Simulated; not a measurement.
# Au11Zn4, a composed functional: a self-consistent calculation at fixed positions

Program: an electronic-structure code (development build), plane waves with its own PAW datasets. The cell is a crystal's, with a point defect. It was generated, and needn't be a real material.

## Input

Lengths are in Å, energies in eV and positions fractional. Keys for the starting density, mixing and convergence are left out.

```yaml
crystal:
  lattice:
    - [-0.007653, 5.704946, 0.077079]
    - [8.566807, -2.863881, -0.077078]
    - [0.025896, -0.077203, -5.797978]
  atoms:
    - { symbol: Au, position: [0.097039, 0.238776, 0.000433] }
    - { symbol: Au, position: [0.379777, 0.756049, 0.510464] }
    - { symbol: Au, position: [0.856952, 0.745124, 0.018163] }
    - { symbol: Au, position: [0.617024, 0.232793, 0.49785] }
    - { symbol: Zn, position: [0.376743, 0.734736, 0.994638] }
    - { symbol: Zn, position: [0.146361, 0.25991, 0.508208] }
    - { symbol: Zn, position: [0.609925, 0.2534, 0.995091] }
    - { symbol: Zn, position: [0.888408, 0.728194, 0.525287] }
    - { symbol: Au, position: [0.474474, 0.493035, 0.75578] }
    - { symbol: Au, position: [0.987046, 0.496636, 0.235784] }
    - { symbol: Au, position: [0.489418, 0.507197, 0.254658] }
    - { symbol: Au, position: [0.991766, 0.498144, 0.742018] }
    - { symbol: Au, position: [0.188075, 0.990438, 0.693899] }
    - { symbol: Au, position: [0.816409, 0.996209, 0.318144] }
    - { symbol: Au, position: [0.679635, 0.004504, 0.819605] }
kpoints:
  mp_grid: { grid: [4, 2, 3], shift: [0.0, 0.0, 0.5] }
magnetization:
  spin_polarized: false
scf:
  occupations: { method: fermi_dirac }
  lower_state_search: "off"
hamiltonian:
  pseudopotentials: { kind: paw }
  xc: { exchange: r2scan, correlation: pbe }
basis:
  ecutwfc: 500
```

## Result

- Free energy: -158080.2886 eV per cell, -10538.6859 eV per atom (its zero depends on the PAW datasets)
- Energy extrapolated to zero smearing: -158080.2217 eV per cell
- Valence electrons: 257
- k-points at the start of the run: 14
- Spin: not polarised

Electrons near each atom are the smooth valence density's integral over a sphere (radii in Å: Au 1.40, Zn 1.40). The spheres may overlap, only waves up to 11 Å⁻¹ are summed, and the values aren't ionic charges.

| Atom | Electrons |
|---|---|
| Au 1 | 17.76 |
| Au 2 | 17.78 |
| Au 3 | 17.77 |
| Au 4 | 17.75 |
| Zn 5 | 11.10 |
| Zn 6 | 11.13 |
| Zn 7 | 11.06 |
| Zn 8 | 11.18 |
| Au 9 | 17.84 |
| Au 10 | 17.80 |
| Au 11 | 17.82 |
| Au 12 | 17.85 |
| Au 13 | 17.79 |
| Au 14 | 17.74 |
| Au 15 | 17.84 |

Long-wave Fourier components of the smooth valence density, as its integral over the cell times exp(-iG·r), in electrons:

| h k l | d, Å | Re | Im |
|---|---|---|---|
| 0 1 0 | 8.563 | -18.0 | 0.42 |
| 0 0 1 | 5.796 | -4.75 | 17.3 |
| 1 -1 0 | 5.415 | 4.00 | 16.4 |
| 1 0 0 | 5.407 | 4.30 | 13.8 |
| 0 1 1 | 4.820 | -6.30 | 13.5 |
| 0 1 -1 | 4.780 | -7.25 | -14.9 |
| 0 2 0 | 4.281 | 6.12 | -5.37 |
| 1 -2 0 | 4.040 | 1.70 | 9.67 |
| 1 1 0 | 4.030 | 3.26 | 13.5 |
| 1 -1 -1 | 4.014 | -2.52 | 16.0 |
| 1 0 -1 | 3.999 | -7.91 | 14.8 |
| 1 0 1 | 3.910 | 23.3 | 2.57 |
| 1 -1 1 | 3.902 | 20.5 | -0.33 |
| 0 2 1 | 3.458 | -6.40 | 8.65 |

This state isn't known to be the ground state.
